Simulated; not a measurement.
# Se4CdP, HSE06: a self-consistent calculation at fixed positions

Program: an electronic-structure code (development build), plane waves with its own PAW datasets. The cell is a known structure type with other elements put in, at an estimated volume. It was generated, and needn't be a real material.

## Input

Lengths are in Å, energies in eV and positions fractional. Keys for the starting density, mixing and convergence are left out.

```yaml
crystal:
  lattice:
    - [0.0, 5.860949, 0.0]
    - [5.860949, 0.0, 0.0]
    - [2.930474, 2.930474, -4.720654]
  atoms:
    - { symbol: Se, position: [0.3691, 0.4359, 0.7396] }
    - { symbol: Se, position: [0.5641, 0.1087, 0.2604] }
    - { symbol: Se, position: [0.8913, 0.8245, 0.7396] }
    - { symbol: Se, position: [0.1755, 0.6309, 0.2604] }
    - { symbol: Cd, position: [0.0, 0.0, 0.0] }
    - { symbol: P, position: [0.25, 0.75, 0.5] }
kpoints:
  mp_grid: { grid: [2, 2, 3], shift: [0, 0, 0] }
magnetization:
  spin_polarized: false
scf:
  occupations: { method: fermi_dirac }
hamiltonian:
  pseudopotentials: { kind: paw }
  xc: hse06
basis:
  ecutwfc: 420
```

## Result

The hybrid ran on the mesh above. Its free energy and density were then corrected to a 4×4×4 mesh, by adding the change that a PBE run showed between the two meshes.

- Free energy: -30896.8057 eV per cell, -5149.4676 eV per atom (its zero depends on the PAW datasets)
- Valence electrons: 89
- k-points at the start of the run: 8
- Spin: not polarised

Electrons near each atom are the smooth valence density's integral over a sphere (radii in Å: Se 1.40, Cd 1.40, P 1.39). The spheres may overlap, only waves up to 11 Å⁻¹ are summed, and the values aren't ionic charges.

| Atom | Electrons |
|---|---|
| Se 1 | 15.10 |
| Se 2 | 15.11 |
| Se 3 | 15.10 |
| Se 4 | 15.11 |
| Cd 5 | 18.83 |
| P 6 | 5.52 |

Long-wave Fourier components of the smooth valence density, as its integral over the cell times exp(-iG·r), in electrons:

| h k l | d, Å | Re | Im |
|---|---|---|---|
| 0 1 0 | 4.979 | 11.8 | 11.5 |
| 0 1 1 | 4.979 | 11.8 | -11.5 |
| 1 0 0 | 4.979 | 11.8 | -11.5 |
| 1 0 1 | 4.979 | 11.8 | 11.5 |
| 0 0 1 | 4.721 | 9.92 | 0.00 |
| 1 -1 0 | 4.144 | 12.0 | 0.00 |
| 1 1 1 | 4.144 | 12.0 | 0.00 |
| 1 1 0 | 3.114 | 15.6 | 41.6 |
| 1 -1 1 | 3.114 | 15.7 | 41.6 |
| 1 -1 -1 | 3.114 | 15.7 | -41.6 |
| 1 1 2 | 3.114 | 15.6 | -41.6 |
| 0 2 1 | 2.930 | -22.7 | 0.00 |
| 2 0 1 | 2.930 | -22.7 | 0.00 |
| 0 1 -1 | 2.773 | 17.1 | 4.19 |

This state isn't known to be the ground state.
